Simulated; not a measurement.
# Cl8Au4, PBE: a self-consistent calculation at fixed positions

Program: an electronic-structure code (development build), plane waves with its own PAW datasets. The cell is disordered. It was generated, and needn't be a real material.

## Input

Lengths are in Å, energies in eV and positions fractional. Keys for the starting density, mixing and convergence are left out.

```yaml
crystal:
  lattice:
    - [6.711027, -0.525704, -0.79779]
    - [0.499861, 6.793807, -0.95943]
    - [-0.221746, -0.727579, 7.48997]
  atoms:
    - { symbol: Cl, position: [0.032323, 0.449884, 0.859804] }
    - { symbol: Cl, position: [0.646888, 0.671449, 0.932265] }
    - { symbol: Au, position: [0.448712, 0.946176, 0.681644] }
    - { symbol: Au, position: [0.711768, 0.899938, 0.334158] }
    - { symbol: Cl, position: [0.381186, 0.396839, 0.673623] }
    - { symbol: Cl, position: [0.065443, 0.204024, 0.407539] }
    - { symbol: Cl, position: [0.403024, 0.432164, 0.163912] }
    - { symbol: Cl, position: [0.108867, 0.633418, 0.481551] }
    - { symbol: Cl, position: [0.713024, 0.566914, 0.555511] }
    - { symbol: Cl, position: [0.998632, 0.021346, 0.704377] }
    - { symbol: Au, position: [0.777871, 0.193124, 0.04267] }
    - { symbol: Au, position: [0.249511, 0.952096, 0.069513] }
kpoints:
  mp_grid: { grid: [3, 3, 3], shift: [0.5, 0.5, 0.0] }
magnetization:
  spin_polarized: false
scf:
  occupations: { method: fermi_dirac }
  lower_state_search: "off"
hamiltonian:
  pseudopotentials: { kind: paw }
  xc: pbe
basis:
  ecutwfc: 420
```

## Result

- Free energy: -61224.4965 eV per cell, -5102.0414 eV per atom (its zero depends on the PAW datasets)
- Energy extrapolated to zero smearing: -61224.2703 eV per cell
- Valence electrons: 132
- k-points at the start of the run: 14
- Spin: not polarised

Electrons near each atom are the smooth valence density's integral over a sphere (radii in Å: Cl 1.28, Au 1.40). The spheres may overlap, only waves up to 11 Å⁻¹ are summed, and the values aren't ionic charges.

| Atom | Electrons |
|---|---|
| Cl 1 | 5.93 |
| Cl 2 | 5.95 |
| Au 3 | 17.41 |
| Au 4 | 17.41 |
| Cl 5 | 5.92 |
| Cl 6 | 5.96 |
| Cl 7 | 5.95 |
| Cl 8 | 5.93 |
| Cl 9 | 5.92 |
| Cl 10 | 5.96 |
| Au 11 | 17.40 |
| Au 12 | 17.40 |

Long-wave Fourier components of the smooth valence density, as its integral over the cell times exp(-iG·r), in electrons:

| h k l | d, Å | Re | Im |
|---|---|---|---|
| 0 0 1 | 7.243 | 7.45 | 0.32 |
| 1 0 0 | 6.712 | -9.38 | 6.56 |
| 0 1 0 | 6.683 | 31.0 | 2.38 |
| 0 1 -1 | 5.620 | 6.71 | -8.10 |
| 1 0 -1 | 5.307 | -9.55 | 5.09 |
| 1 -1 0 | 4.788 | -9.62 | 12.3 |
| 1 1 0 | 4.685 | -4.64 | -12.7 |
| 1 0 1 | 4.612 | 13.0 | -7.63 |
| 1 1 -1 | 4.514 | 11.8 | -3.88 |
| 0 1 1 | 4.418 | 4.47 | -20.4 |
| 1 -1 1 | 4.130 | -4.36 | -18.3 |
| 1 -1 -1 | 3.872 | -20.1 | 0.76 |
| 0 0 2 | 3.622 | 7.87 | -15.6 |
| 0 1 -2 | 3.557 | 1.28 | 4.15 |

This state isn't known to be the ground state.
